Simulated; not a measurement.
# Pu2Zn4, r2SCAN0: a self-consistent calculation at fixed positions

Program: an electronic-structure code (development build), plane waves with its own PAW datasets. The cell matches entry 1523419 of the Crystallography Open Database, at 1.028 times its volume per atom.

## Input

Lengths are in Å, energies in eV and positions fractional. Keys for the starting density, mixing and convergence are left out.

```yaml
crystal:
  lattice:
    - [0.0, 3.915381, 3.915381]
    - [3.915381, 0.0, 3.915381]
    - [3.915381, 3.915381, 0.0]
  atoms:
    - { symbol: Pu, position: [0.0, 0.0, 0.0] }
    - { symbol: Pu, position: [0.25, 0.25, 0.25] }
    - { symbol: Zn, position: [0.625, 0.625, 0.625] }
    - { symbol: Zn, position: [0.125, 0.625, 0.625] }
    - { symbol: Zn, position: [0.625, 0.625, 0.125] }
    - { symbol: Zn, position: [0.625, 0.125, 0.625] }
kpoints:
  mp_grid: { grid: [2, 2, 2], shift: [0, 0, 0] }
magnetization:
  spin_polarized: false
scf:
  occupations: { method: fermi_dirac }
hamiltonian:
  pseudopotentials: { kind: paw }
  xc: r2scan0
basis:
  ecutwfc: 500
```

## Result

The hybrid ran on the mesh above. Its free energy and density were then corrected to a 4×4×4 mesh, by adding the change that an r2SCAN run showed between the two meshes.

- Free energy: -43434.6819 eV per cell, -7239.1136 eV per atom (its zero depends on the PAW datasets)
- Valence electrons: 80
- k-points at the start of the run: 3
- Spin: not polarised

Electrons near each atom are the smooth valence density's integral over a sphere (radii in Å: Pu 1.40, Zn 1.40). The spheres may overlap, only waves up to 11 Å⁻¹ are summed, and the values aren't ionic charges.

| Atom | Electrons |
|---|---|
| Pu 1 | 13.25 |
| Pu 2 | 13.25 |
| Zn 3 | 11.30 |
| Zn 4 | 11.30 |
| Zn 5 | 11.30 |
| Zn 6 | 11.30 |

Long-wave Fourier components of the smooth valence density, as the integral over the cell of the density times exp(-iG·r), in electrons:

| h k l | d, Å | Re | Im |
|---|---|---|---|
| 0 0 1 | 4.521 | -3.29 | 3.29 |
| 0 1 0 | 4.521 | -3.29 | 3.29 |
| 1 0 0 | 4.521 | -3.29 | 3.29 |
| 1 1 1 | 4.521 | -3.29 | -3.29 |
| 0 1 -1 | 2.769 | 13.2 | 0.00 |
| 1 0 -1 | 2.769 | 13.2 | 0.00 |
| 1 1 2 | 2.769 | 13.2 | 0.00 |
| 1 2 1 | 2.769 | 13.2 | 0.00 |
| 1 -1 0 | 2.769 | 13.2 | 0.00 |
| 2 1 1 | 2.769 | 13.2 | 0.00 |
| 0 1 2 | 2.361 | 15.4 | 15.4 |
| 0 2 1 | 2.361 | 15.4 | 15.4 |
| 1 0 2 | 2.361 | 15.4 | 15.4 |
| 1 1 -1 | 2.361 | 15.4 | -15.4 |

This state isn't known to be the ground state.
